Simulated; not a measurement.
# BaSnS4Ag2, r2SCAN: a self-consistent calculation at fixed positions

Program: an electronic-structure code (development build), plane waves with its own PAW datasets. The cell is a crystal's, with a point defect. It was generated, and needn't be a real material.

## Input

Lengths are in Å, energies in eV and positions fractional. Keys for the starting density, mixing and convergence are left out.

```yaml
crystal:
  lattice:
    - [-3.606086, 4.301667, 3.499931]
    - [3.671725, -4.369419, 3.648422]
    - [3.36861, 4.160907, -3.580168]
  atoms:
    - { symbol: Ba, position: [0.01452, 0.001291, 0.981914] }
    - { symbol: Sn, position: [0.48627, 0.001993, 0.516026] }
    - { symbol: S, position: [0.149666, 0.470106, 0.670716] }
    - { symbol: Ag, position: [0.806261, 0.495733, 0.293373] }
    - { symbol: S, position: [0.551029, 0.425109, 0.585992] }
    - { symbol: S, position: [0.85924, 0.009227, 0.496676] }
    - { symbol: S, position: [0.43114, 0.971152, 0.834224] }
    - { symbol: Ag, position: [0.136602, 0.594606, 0.122682] }
kpoints:
  mp_grid: { grid: [4, 4, 4], shift: [0.0, 0.5, 0.0] }
magnetization:
  spin_polarized: false
scf:
  occupations: { method: fermi_dirac }
  lower_state_search: "off"
hamiltonian:
  pseudopotentials: { kind: paw }
  xc: r2scan
basis:
  ecutwfc: 500
```

## Result

- Free energy: -30837.1512 eV per cell, -3854.6439 eV per atom (its zero depends on the PAW datasets)
- Energy extrapolated to zero smearing: -30837.1311 eV per cell
- Valence electrons: 86
- k-points at the start of the run: 32
- Spin: not polarised

Electrons near each atom are the smooth valence density's integral over a sphere (radii in Å: Ba 1.40, Sn 1.40, S 1.32, Ag 1.40). The spheres may overlap, only waves up to 11 Å⁻¹ are summed, and the values aren't ionic charges.

| Atom | Electrons |
|---|---|
| Ba 1 | 7.31 |
| Sn 2 | 12.50 |
| S 3 | 5.09 |
| Ag 4 | 17.92 |
| S 5 | 5.23 |
| S 6 | 5.28 |
| S 7 | 5.43 |
| Ag 8 | 18.19 |

Long-wave Fourier components of the smooth valence density, as the integral over the cell of the density times exp(-iG·r), in electrons:

| h k l | d, Å | Re | Im |
|---|---|---|---|
| 1 -1 0 | 5.564 | -27.4 | -9.39 |
| 0 1 -1 | 5.506 | -13.7 | -15.3 |
| 1 0 0 | 5.409 | 8.77 | 0.77 |
| 0 0 1 | 5.259 | -5.91 | -15.0 |
| 0 1 0 | 5.058 | -11.8 | 6.20 |
| 1 0 -1 | 4.967 | 10.4 | 0.28 |
| 1 -1 1 | 4.225 | -10.8 | 16.3 |
| 1 1 -1 | 3.573 | 11.7 | 6.66 |
| 1 -1 -1 | 3.515 | 10.6 | -7.11 |
| 1 -2 1 | 3.333 | 34.2 | -20.5 |
| 2 -1 0 | 3.264 | 18.1 | 14.1 |
| 0 1 -2 | 3.175 | 19.1 | -10.8 |
| 1 0 1 | 3.160 | 22.8 | -25.4 |
| 0 2 -1 | 3.043 | 1.71 | -1.26 |

This state isn't known to be the ground state.
